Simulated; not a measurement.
# CePt3, PBE: a self-consistent calculation at fixed positions

Program: an electronic-structure code (development build), plane waves with its own PAW datasets. The cell is a known structure type with other elements put in, then strained and with its atoms displaced. It was generated, and needn't be a real material.

## Input

Lengths are in Å, energies in eV and positions fractional. Keys for the starting density, mixing and convergence are left out.

```yaml
crystal:
  lattice:
    - [4.327859, -0.000778, -0.003027]
    - [-0.000778, 4.321789, -0.001178]
    - [-0.003027, -0.001178, 4.333037]
  atoms:
    - { symbol: Ce, position: [0.006594, 0.993991, 0.98846] }
    - { symbol: Pt, position: [0.970631, 0.524896, 0.500088] }
    - { symbol: Pt, position: [0.517113, 0.025605, 0.508648] }
    - { symbol: Pt, position: [0.497025, 0.503067, 0.019788] }
kpoints:
  mp_grid: { grid: [4, 4, 4], shift: [0.5, 0.0, 0.0] }
magnetization:
  spin_polarized: false
scf:
  occupations: { method: fermi_dirac }
  lower_state_search: "off"
hamiltonian:
  pseudopotentials: { kind: paw }
  xc: pbe
basis:
  ecutwfc: 420
```

## Result

- Free energy: -44147.9973 eV per cell, -11036.9993 eV per atom (its zero depends on the PAW datasets)
- Energy extrapolated to zero smearing: -44147.9317 eV per cell
- Valence electrons: 66
- k-points at the start of the run: 32
- Spin: not polarised

Electrons near each atom are the smooth valence density's integral over a sphere (radii in Å: Ce 1.40, Pt 1.40). The spheres may overlap, only waves up to 11 Å⁻¹ are summed, and the values aren't ionic charges.

| Atom | Electrons |
|---|---|
| Ce 1 | 9.36 |
| Pt 2 | 16.82 |
| Pt 3 | 16.82 |
| Pt 4 | 16.81 |

Long-wave Fourier components of the smooth valence density, as its integral over the cell times exp(-iG·r), in electrons:

| h k l | d, Å | Re | Im |
|---|---|---|---|
| 0 0 1 | 4.333 | -6.82 | -0.42 |
| 1 0 0 | 4.328 | -6.86 | 3.50 |
| 0 1 0 | 4.322 | -6.72 | 0.51 |
| 1 0 -1 | 3.064 | -6.12 | -4.73 |
| 0 1 -1 | 3.061 | -6.39 | -1.88 |
| 1 0 1 | 3.060 | -6.28 | -2.49 |
| 0 1 1 | 3.059 | -6.17 | 2.73 |
| 1 -1 0 | 3.059 | -5.74 | -4.23 |
| 1 1 0 | 3.058 | -5.97 | 2.64 |
| 1 1 -1 | 2.500 | 29.4 | -0.78 |
| 1 -1 -1 | 2.499 | 29.0 | 4.89 |
| 1 -1 1 | 2.498 | 29.1 | 2.16 |
| 1 1 1 | 2.497 | 29.1 | -3.47 |
| 0 0 2 | 2.167 | 23.5 | -2.31 |

This state isn't known to be the ground state.
